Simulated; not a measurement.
# P2Be4Hg, PBE: a self-consistent calculation at fixed positions

Program: an electronic-structure code (development build), plane waves with its own PAW datasets. The cell is a crystal's, with a point defect. It was generated, and needn't be a real material.

## Input

Lengths are in Å, energies in eV and positions fractional. Keys for the starting density, mixing and convergence are left out.

```yaml
crystal:
  lattice:
    - [4.320633, -0.018209, -0.037368]
    - [-2.176086, 3.725027, -0.042164]
    - [-0.052779, -2.596285, 7.309946]
  atoms:
    - { symbol: P, position: [0.142644, 0.359334, 0.607581] }
    - { symbol: Be, position: [0.784418, 0.601722, 0.380347] }
    - { symbol: Hg, position: [0.00059, 0.04153, 0.007292] }
    - { symbol: Be, position: [0.074565, 0.215424, 0.250924] }
    - { symbol: P, position: [0.905225, 0.800594, 0.72064] }
    - { symbol: Be, position: [0.436173, 0.846616, 0.204463] }
    - { symbol: Be, position: [0.569663, 0.151593, 0.789966] }
kpoints:
  mp_grid: { grid: [5, 5, 3], shift: [0.0, 0.5, 0.0] }
magnetization:
  spin_polarized: false
scf:
  occupations: { method: cold, width: 0.1277 }
  lower_state_search: "off"
hamiltonian:
  pseudopotentials: { kind: paw }
  xc: pbe
basis:
  ecutwfc: 420
```

## Result

- Free energy: -15687.4117 eV per cell, -2241.0588 eV per atom (its zero depends on the PAW datasets)
- Energy extrapolated to zero smearing: -15687.4133 eV per cell
- Valence electrons: 38
- k-points at the start of the run: 38
- Spin: not polarised

Electrons near each atom are the smooth valence density's integral over a sphere (radii in Å: P 1.39, Be 1.31, Hg 1.40). The spheres may overlap, only waves up to 11 Å⁻¹ are summed, and the values aren't ionic charges.

| Atom | Electrons |
|---|---|
| P 1 | 4.22 |
| Be 2 | 1.35 |
| Hg 3 | 19.21 |
| Be 4 | 3.27 |
| P 5 | 5.05 |
| Be 6 | 1.38 |
| Be 7 | 1.45 |

Long-wave Fourier components of the smooth valence density, as its integral over the cell times exp(-iG·r), in electrons:

| h k l | d, Å | Re | Im |
|---|---|---|---|
| 0 0 1 | 7.266 | 13.9 | 3.12 |
| 1 -1 0 | 3.694 | 16.0 | 4.61 |
| 0 1 -1 | 3.682 | 16.4 | -2.36 |
| 1 0 0 | 3.648 | 17.4 | -0.18 |
| 0 0 2 | 3.633 | 10.3 | -3.93 |
| 1 0 -1 | 3.555 | 12.7 | -0.72 |
| 1 -1 1 | 3.546 | 13.4 | 3.32 |
| 0 1 0 | 3.481 | 13.1 | -3.58 |
| 0 1 -2 | 3.117 | 11.8 | -4.01 |
| 1 -1 -1 | 3.087 | 10.6 | 1.83 |
| 1 0 1 | 3.028 | 10.8 | 1.48 |
| 1 0 -2 | 2.875 | 12.5 | 1.60 |
| 1 -1 2 | 2.844 | 12.5 | 2.03 |
| 0 1 1 | 2.783 | 11.5 | -3.13 |

This state isn't known to be the ground state.
